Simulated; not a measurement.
# Be4Se4Hg6, a composed functional: a self-consistent calculation at fixed positions

Program: an electronic-structure code (development build), plane waves with its own PAW datasets. The cell is a known structure type with other elements put in, then strained and with its atoms displaced. It was generated, and needn't be a real material.

## Input

Lengths are in Å, energies in eV and positions fractional. Keys for the starting density, mixing and convergence are left out.

```yaml
crystal:
  lattice:
    - [-4.164484, 4.359894, 4.443358]
    - [3.88111, -4.360973, 4.161063]
    - [4.07781, 4.274299, -4.444437]
  atoms:
    - { symbol: Be, position: [0.036836, 0.036329, 0.048015] }
    - { symbol: Be, position: [0.486755, 0.98996, 0.434048] }
    - { symbol: Be, position: [0.45943, 0.489324, 0.004238] }
    - { symbol: Be, position: [0.995605, 0.448499, 0.499596] }
    - { symbol: Se, position: [0.573183, 0.542811, 0.552349] }
    - { symbol: Se, position: [0.497033, 0.988318, 0.939583] }
    - { symbol: Se, position: [0.925284, 0.513526, 0.985459] }
    - { symbol: Se, position: [0.009981, 0.946037, 0.493411] }
    - { symbol: Hg, position: [0.239035, 0.544039, 0.320348] }
    - { symbol: Hg, position: [0.75296, 0.930776, 0.185844] }
    - { symbol: Hg, position: [0.31867, 0.272478, 0.578582] }
    - { symbol: Hg, position: [0.177089, 0.721347, 0.918752] }
    - { symbol: Hg, position: [0.559933, 0.304848, 0.234756] }
    - { symbol: Hg, position: [0.93753, 0.198442, 0.755533] }
kpoints:
  mp_grid: { grid: [3, 3, 3], shift: [0.0, 0.5, 0.0] }
magnetization:
  spin_polarized: false
scf:
  occupations: { method: fermi_dirac, width: 0.0117 }
  lower_state_search: "off"
hamiltonian:
  pseudopotentials: { kind: paw }
  xc: { exchange: r2scan, correlation: pbe }
basis:
  ecutwfc: 500
```

## Result

- Free energy: -105225.7373 eV per cell, -7516.1241 eV per atom (its zero depends on the PAW datasets)
- Energy extrapolated to zero smearing: -105225.7360 eV per cell
- Valence electrons: 192
- k-points at the start of the run: 14
- Spin: not polarised

Electrons near each atom are the smooth valence density's integral over a sphere (radii in Å: Be 1.31, Se 1.40, Hg 1.40). The spheres may overlap, only waves up to 11 Å⁻¹ are summed, and the values aren't ionic charges.

| Atom | Electrons |
|---|---|
| Be 1 | 1.31 |
| Be 2 | 1.29 |
| Be 3 | 1.43 |
| Be 4 | 1.44 |
| Se 5 | 15.46 |
| Se 6 | 15.49 |
| Se 7 | 15.38 |
| Se 8 | 15.33 |
| Hg 9 | 18.66 |
| Hg 10 | 18.79 |
| Hg 11 | 18.82 |
| Hg 12 | 18.84 |
| Hg 13 | 19.09 |
| Hg 14 | 18.85 |

Long-wave Fourier components of the smooth valence density, as its integral over the cell times exp(-iG·r), in electrons:

| h k l | d, Å | Re | Im |
|---|---|---|---|
| 0 1 -1 | 6.093 | 1.60 | 15.4 |
| 1 0 0 | 6.085 | 1.76 | -7.59 |
| 1 0 -1 | 6.042 | -3.56 | -6.58 |
| 1 -1 0 | 5.908 | 0.70 | 7.93 |
| 0 0 1 | 5.785 | 1.25 | -5.27 |
| 0 1 0 | 5.643 | -7.17 | -10.6 |
| 1 -1 1 | 4.316 | -64.3 | -4.82 |
| 1 1 -1 | 4.294 | -67.4 | -0.16 |
| 1 -1 -1 | 3.972 | -63.2 | 3.90 |
| 2 0 -1 | 3.559 | 20.2 | -21.5 |
| 2 -1 0 | 3.537 | -12.2 | 28.5 |
| 1 1 -2 | 3.535 | -14.6 | -26.6 |
| 0 1 -2 | 3.487 | 19.1 | 31.5 |
| 1 -2 1 | 3.455 | -16.3 | -24.5 |

This state isn't known to be the ground state.
